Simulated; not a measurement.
# Na16Ag8As8, r2SCAN: a self-consistent calculation at fixed positions

Program: an electronic-structure code (development build), plane waves with its own PAW datasets. The cell is strained, with displaced atoms. It was generated, and needn't be a real material.

## Input

Lengths are in Å, energies in eV and positions fractional. Keys for the starting density, mixing and convergence are left out.

```yaml
crystal:
  lattice:
    - [8.985603, -0.045313, 5.816809]
    - [4.463199, -3.720306, -5.74043]
    - [0.003911, 7.661272, -5.88262]
  atoms:
    - { symbol: Na, position: [0.163136, 0.352038, 0.563243] }
    - { symbol: Na, position: [0.635351, 0.359008, 0.002395] }
    - { symbol: Na, position: [0.386146, 0.860404, 0.270751] }
    - { symbol: Na, position: [0.895598, 0.857747, 0.787526] }
    - { symbol: Na, position: [0.114255, 0.155033, 0.228878] }
    - { symbol: Na, position: [0.603567, 0.095413, 0.703324] }
    - { symbol: Na, position: [0.370654, 0.633336, 0.95035] }
    - { symbol: Na, position: [0.844027, 0.663467, 0.440033] }
    - { symbol: Na, position: [0.32176, 0.975279, 0.627232] }
    - { symbol: Na, position: [0.10811, 0.463418, 0.903904] }
    - { symbol: Na, position: [0.843128, 0.958138, 0.138829] }
    - { symbol: Na, position: [0.578256, 0.473847, 0.397041] }
    - { symbol: Na, position: [0.407124, 0.583673, 0.638501] }
    - { symbol: Na, position: [0.166041, 0.007854, 0.904594] }
    - { symbol: Na, position: [0.92829, 0.583098, 0.151369] }
    - { symbol: Na, position: [0.64623, 0.042882, 0.386576] }
    - { symbol: Ag, position: [0.126421, 0.753892, 0.389155] }
    - { symbol: Ag, position: [0.61868, 0.754943, 0.871015] }
    - { symbol: Ag, position: [0.390075, 0.265716, 0.130244] }
    - { symbol: Ag, position: [0.858235, 0.261663, 0.621213] }
    - { symbol: Ag, position: [0.232247, 0.500373, 0.240359] }
    - { symbol: Ag, position: [0.779829, 0.486439, 0.752594] }
    - { symbol: Ag, position: [0.48341, 0.994522, 0.986768] }
    - { symbol: Ag, position: [0.994164, 0.982285, 0.476405] }
    - { symbol: As, position: [0.353849, 0.249311, 0.845294] }
    - { symbol: As, position: [0.125199, 0.767469, 0.109234] }
    - { symbol: As, position: [0.876185, 0.261851, 0.342745] }
    - { symbol: As, position: [0.606051, 0.749091, 0.589856] }
    - { symbol: As, position: [0.382554, 0.277078, 0.388985] }
    - { symbol: As, position: [0.141175, 0.745929, 0.657965] }
    - { symbol: As, position: [0.859434, 0.243501, 0.895178] }
    - { symbol: As, position: [0.661346, 0.721723, 0.151964] }
kpoints:
  mp_grid: { grid: [2, 3, 2], shift: [0.5, 0.5, 0.0] }
magnetization:
  spin_polarized: false
scf:
  occupations: { method: fermi_dirac }
  lower_state_search: "off"
hamiltonian:
  pseudopotentials: { kind: paw }
  xc: r2scan
basis:
  ecutwfc: 500
```

## Result

- Free energy: -123577.9224 eV per cell, -3861.8101 eV per atom (its zero depends on the PAW datasets)
- Energy extrapolated to zero smearing: -123577.9206 eV per cell
- Valence electrons: 416
- k-points at the start of the run: 6
- Spin: not polarised

Electrons near each atom are the smooth valence density's integral over a sphere (radii in Å: Na 1.40, Ag 1.40, As 1.40). The spheres may overlap, only waves up to 11 Å⁻¹ are summed, and the values aren't ionic charges.

| Atom | Electrons |
|---|---|
| Na 1 | 8.22 |
| Na 2 | 8.21 |
| Na 3 | 8.22 |
| Na 4 | 8.18 |
| Na 5 | 8.21 |
| Na 6 | 8.22 |
| Na 7 | 8.22 |
| Na 8 | 8.23 |
| Na 9 | 8.25 |
| Na 10 | 8.20 |
| Na 11 | 8.25 |
| Na 12 | 8.27 |
| Na 13 | 8.27 |
| Na 14 | 8.24 |
| Na 15 | 8.28 |
| Na 16 | 8.20 |
| Ag 17 | 18.14 |
| Ag 18 | 18.07 |
| Ag 19 | 18.09 |
| Ag 20 | 18.08 |
| Ag 21 | 18.26 |
| Ag 22 | 18.27 |
| Ag 23 | 18.09 |
| Ag 24 | 18.16 |
| As 25 | 14.09 |
| As 26 | 14.14 |
| As 27 | 13.96 |
| As 28 | 14.03 |
| As 29 | 14.17 |
| As 30 | 14.09 |
| As 31 | 14.18 |
| As 32 | 14.01 |

Long-wave Fourier components of the smooth valence density, as the integral over the cell of the density times exp(-iG·r), in electrons:

| h k l | d, Å | Re | Im |
|---|---|---|---|
| 1 0 0 | 10.031 | 0.08 | -3.92 |
| 0 0 1 | 9.060 | -0.47 | -1.75 |
| 1 0 -1 | 8.272 | -0.44 | 5.61 |
| 0 1 0 | 8.102 | -2.48 | 8.62 |
| 1 1 0 | 6.663 | 2.01 | 3.84 |
| 0 1 1 | 6.361 | 0.30 | 0.32 |
| 1 -1 0 | 5.996 | -2.20 | -4.53 |
| 1 0 1 | 5.810 | -74.3 | -13.6 |
| 1 -1 -1 | 5.794 | -1.58 | 12.6 |
| 1 1 -1 | 5.782 | -88.8 | -1.20 |
| 0 1 -1 | 5.762 | -1.57 | -4.62 |
| 2 0 -1 | 5.204 | 2.20 | 12.2 |
| 1 1 1 | 5.031 | 5.81 | 0.71 |
| 2 0 0 | 5.016 | -9.67 | 5.93 |

This state isn't known to be the ground state.
